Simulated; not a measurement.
# Pt4Sb4Se4, PBE: a self-consistent calculation at fixed positions

Program: an electronic-structure code (development build), plane waves with its own PAW datasets. The cell is a known structure type with other elements put in, then strained and with its atoms displaced. It was generated, and needn't be a real material.

## Input

Lengths are in Å, energies in eV and positions fractional. Keys for the starting density, mixing and convergence are left out.

```yaml
crystal:
  lattice:
    - [6.390154, 0.085562, -0.070478]
    - [0.085562, 6.391996, 0.119826]
    - [-0.070478, 0.119826, 6.383906]
  atoms:
    - { symbol: Pt, position: [0.253926, 0.746666, 0.251371] }
    - { symbol: Pt, position: [0.250241, 0.258997, 0.744966] }
    - { symbol: Pt, position: [0.758368, 0.761348, 0.751624] }
    - { symbol: Pt, position: [0.747527, 0.241316, 0.256737] }
    - { symbol: Sb, position: [0.128046, 0.128065, 0.123972] }
    - { symbol: Sb, position: [0.370372, 0.874878, 0.630782] }
    - { symbol: Sb, position: [0.617045, 0.367156, 0.870389] }
    - { symbol: Sb, position: [0.868799, 0.615467, 0.377912] }
    - { symbol: Se, position: [0.620974, 0.868466, 0.131187] }
    - { symbol: Se, position: [0.866505, 0.130208, 0.637488] }
    - { symbol: Se, position: [0.132723, 0.640954, 0.869044] }
    - { symbol: Se, position: [0.374482, 0.368825, 0.359301] }
kpoints:
  mp_grid: { grid: [3, 3, 3], shift: [0.5, 0.5, 0.5] }
magnetization:
  spin_polarized: false
scf:
  occupations: { method: fermi_dirac, width: 0.0555 }
  lower_state_search: "off"
hamiltonian:
  pseudopotentials: { kind: paw }
  xc: pbe
basis:
  ecutwfc: 420
```

## Result

- Free energy: -97911.0888 eV per cell, -8159.2574 eV per atom (its zero depends on the PAW datasets)
- Energy extrapolated to zero smearing: -97911.0451 eV per cell
- Valence electrons: 196
- k-points at the start of the run: 14
- Spin: not polarised

Electrons near each atom are the smooth valence density's integral over a sphere (radii in Å: Pt 1.40, Sb 1.40, Se 1.40). The spheres may overlap, only waves up to 11 Å⁻¹ are summed, and the values aren't ionic charges.

| Atom | Electrons |
|---|---|
| Pt 1 | 17.06 |
| Pt 2 | 17.06 |
| Pt 3 | 17.05 |
| Pt 4 | 17.08 |
| Sb 5 | 13.11 |
| Sb 6 | 13.13 |
| Sb 7 | 13.12 |
| Sb 8 | 13.08 |
| Se 9 | 15.02 |
| Se 10 | 15.06 |
| Se 11 | 15.05 |
| Se 12 | 15.06 |

Long-wave Fourier components of the smooth valence density, as its integral over the cell times exp(-iG·r), in electrons:

| h k l | d, Å | Re | Im |
|---|---|---|---|
| 1 0 0 | 6.387 | -1.83 | -0.81 |
| 0 1 0 | 6.387 | 1.23 | -0.49 |
| 0 0 1 | 6.379 | -0.10 | 0.61 |
| 0 1 1 | 4.602 | 0.48 | 5.80 |
| 1 1 0 | 4.580 | 1.41 | 6.24 |
| 1 0 -1 | 4.566 | -0.41 | -7.53 |
| 1 0 1 | 4.463 | -1.01 | 4.01 |
| 1 -1 0 | 4.456 | -1.14 | 4.20 |
| 0 1 -1 | 4.430 | 2.00 | 2.77 |
| 1 1 1 | 3.739 | -3.93 | -15.4 |
| 1 -1 -1 | 3.728 | -0.88 | -16.6 |
| 1 1 -1 | 3.701 | 1.70 | 16.9 |
| 1 -1 1 | 3.582 | 0.13 | 17.5 |
| 2 0 0 | 3.194 | -48.3 | 1.46 |

This state isn't known to be the ground state.
